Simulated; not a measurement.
# Ho4F12, a composed functional: a self-consistent calculation at fixed positions

Program: an electronic-structure code (development build), plane waves with its own PAW datasets. The cell is a slab in vacuum. It was generated, and needn't be a real material.

## Input

Lengths are in Å, energies in eV and positions fractional. Keys for the starting density, mixing and convergence are left out.

```yaml
crystal:
  lattice:
    - [6.753924, 0.0, 0.0]
    - [-0.031205, -7.482502, 0.0]
    - [0.0, 0.0, 16.281536]
  atoms:
    - { symbol: Ho, position: [0.265711, 0.143234, 0.141706] }
    - { symbol: Ho, position: [0.762805, 0.82491, 0.19294] }
    - { symbol: Ho, position: [0.240202, 0.68974, 0.125472] }
    - { symbol: Ho, position: [0.762756, 0.37818, 0.188507] }
    - { symbol: F, position: [0.249851, 0.417382, 0.088567] }
    - { symbol: F, position: [0.74471, 0.862141, 0.066884] }
    - { symbol: F, position: [0.229925, 0.970682, 0.051849] }
    - { symbol: F, position: [0.743535, 0.416796, 0.035547] }
    - { symbol: F, position: [0.052105, 0.927877, 0.164452] }
    - { symbol: F, position: [0.941269, 0.17584, 0.096093] }
    - { symbol: F, position: [0.424607, 0.652819, 0.009549] }
    - { symbol: F, position: [0.54621, 0.604671, 0.155055] }
    - { symbol: F, position: [0.921257, 0.604233, 0.149857] }
    - { symbol: F, position: [0.077637, 0.676836, 0.013356] }
    - { symbol: F, position: [0.566809, 0.180559, 0.101472] }
    - { symbol: F, position: [0.432468, 0.90073, 0.180112] }
kpoints:
  mp_grid: { grid: [3, 3, 1], shift: [0.5, 0.5, 0.0] }
magnetization:
  spin_polarized: false
scf:
  occupations: { method: fermi_dirac, width: 0.0255 }
hamiltonian:
  pseudopotentials: { kind: paw }
  xc: { exchange: r2scan, correlation: pbe }
basis:
  ecutwfc: 500
```

## Result

- Free energy: -55031.3174 eV per cell, -3439.4573 eV per atom (its zero depends on the PAW datasets)
- Energy extrapolated to zero smearing: -55031.2405 eV per cell
- Valence electrons: 168
- k-points at the start of the run: 5
- Spin: not polarised

Electrons near each atom are the smooth valence density's integral over a sphere (radii in Å: Ho 1.40, F 0.96). The spheres may overlap, only waves up to 11 Å⁻¹ are summed, and the values aren't ionic charges.

| Atom | Electrons |
|---|---|
| Ho 1 | 19.16 |
| Ho 2 | 19.15 |
| Ho 3 | 19.00 |
| Ho 4 | 18.89 |
| F 5 | 6.76 |
| F 6 | 6.66 |
| F 7 | 6.77 |
| F 8 | 6.52 |
| F 9 | 6.84 |
| F 10 | 6.67 |
| F 11 | 6.55 |
| F 12 | 6.78 |
| F 13 | 6.84 |
| F 14 | 6.60 |
| F 15 | 6.71 |
| F 16 | 6.82 |

Long-wave Fourier components of the smooth valence density, as its integral over the cell times exp(-iG·r), in electrons:

| h k l | d, Å | Re | Im |
|---|---|---|---|
| 0 0 1 | 16.282 | 109 | -111 |
| 0 0 2 | 8.141 | -6.62 | -122 |
| 0 1 0 | 7.482 | -1.10 | 21.0 |
| 0 1 1 | 6.799 | 8.32 | 9.76 |
| 0 1 -1 | 6.799 | -14.0 | 16.9 |
| 1 0 0 | 6.754 | 2.40 | -0.73 |
| 1 0 1 | 6.238 | 9.51 | -13.1 |
| 1 0 -1 | 6.238 | -6.01 | -9.85 |
| 0 1 2 | 5.509 | 1.78 | -3.94 |
| 0 1 -2 | 5.509 | -14.6 | 4.42 |
| 0 0 3 | 5.427 | -66.5 | -45.0 |
| 1 0 2 | 5.198 | -7.64 | -25.0 |
| 1 0 -2 | 5.198 | 8.39 | -20.5 |
| 1 -1 0 | 5.024 | -3.27 | -15.7 |

This state isn't known to be the ground state.
